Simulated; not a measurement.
# Ni2As2, PBE: a self-consistent calculation at fixed positions

Program: an electronic-structure code (development build), plane waves with its own PAW datasets. The cell is strained, with displaced atoms. It was generated, and needn't be a real material.

## Input

Lengths are in Å, energies in eV and positions fractional. Keys for the starting density, mixing and convergence are left out.

```yaml
crystal:
  lattice:
    - [1.817665, 3.150944, 0.002556]
    - [-1.821504, 3.15316, 0.000232]
    - [0.003232, 0.002238, 5.048434]
  atoms:
    - { symbol: Ni, position: [0.042288, 0.970252, 0.986695] }
    - { symbol: Ni, position: [0.989722, 0.994956, 0.451397] }
    - { symbol: As, position: [0.359282, 0.265835, 0.249644] }
    - { symbol: As, position: [0.663775, 0.62443, 0.723749] }
kpoints:
  mp_grid: { grid: [6, 6, 4], shift: [0.5, 0.0, 0.5] }
magnetization:
  spin_polarized: false
scf:
  occupations: { method: fermi_dirac }
  lower_state_search: "off"
hamiltonian:
  pseudopotentials: { kind: paw }
  xc: pbe
basis:
  ecutwfc: 420
```

## Result

- Free energy: -21392.5002 eV per cell, -5348.1251 eV per atom (its zero depends on the PAW datasets)
- Energy extrapolated to zero smearing: -21392.4610 eV per cell
- Valence electrons: 66
- k-points at the start of the run: 72
- Spin: not polarised

Electrons near each atom are the smooth valence density's integral over a sphere (radii in Å: Ni 1.38, As 1.40). The spheres may overlap, only waves up to 11 Å⁻¹ are summed, and the values aren't ionic charges.

| Atom | Electrons |
|---|---|
| Ni 1 | 17.92 |
| Ni 2 | 18.16 |
| As 3 | 14.36 |
| As 4 | 14.17 |

Long-wave Fourier components of the smooth valence density, as the integral over the cell of the density times exp(-iG·r), in electrons:

| h k l | d, Å | Re | Im |
|---|---|---|---|
| 0 0 1 | 5.048 | -1.37 | -3.69 |
| 0 1 0 | 3.153 | 19.3 | 0.00 |
| 1 1 0 | 3.152 | 18.0 | -2.51 |
| 1 0 0 | 3.150 | 15.5 | -1.90 |
| 0 1 -1 | 2.675 | 17.1 | 9.28 |
| 1 1 1 | 2.675 | 16.7 | 0.85 |
| 1 0 1 | 2.674 | -13.5 | -7.17 |
| 0 1 1 | 2.674 | -14.3 | -7.44 |
| 1 1 -1 | 2.673 | -14.9 | -2.28 |
| 1 0 -1 | 2.671 | 15.3 | -3.81 |
| 0 0 2 | 2.524 | 5.16 | 6.30 |
| 1 0 2 | 1.971 | 28.1 | 6.36 |
| 0 1 -2 | 1.971 | 22.8 | -4.78 |
| 1 1 2 | 1.971 | 22.5 | 9.65 |

This state isn't known to be the ground state. Spin polarisation was switched off, and a magnetic state may lie much lower.
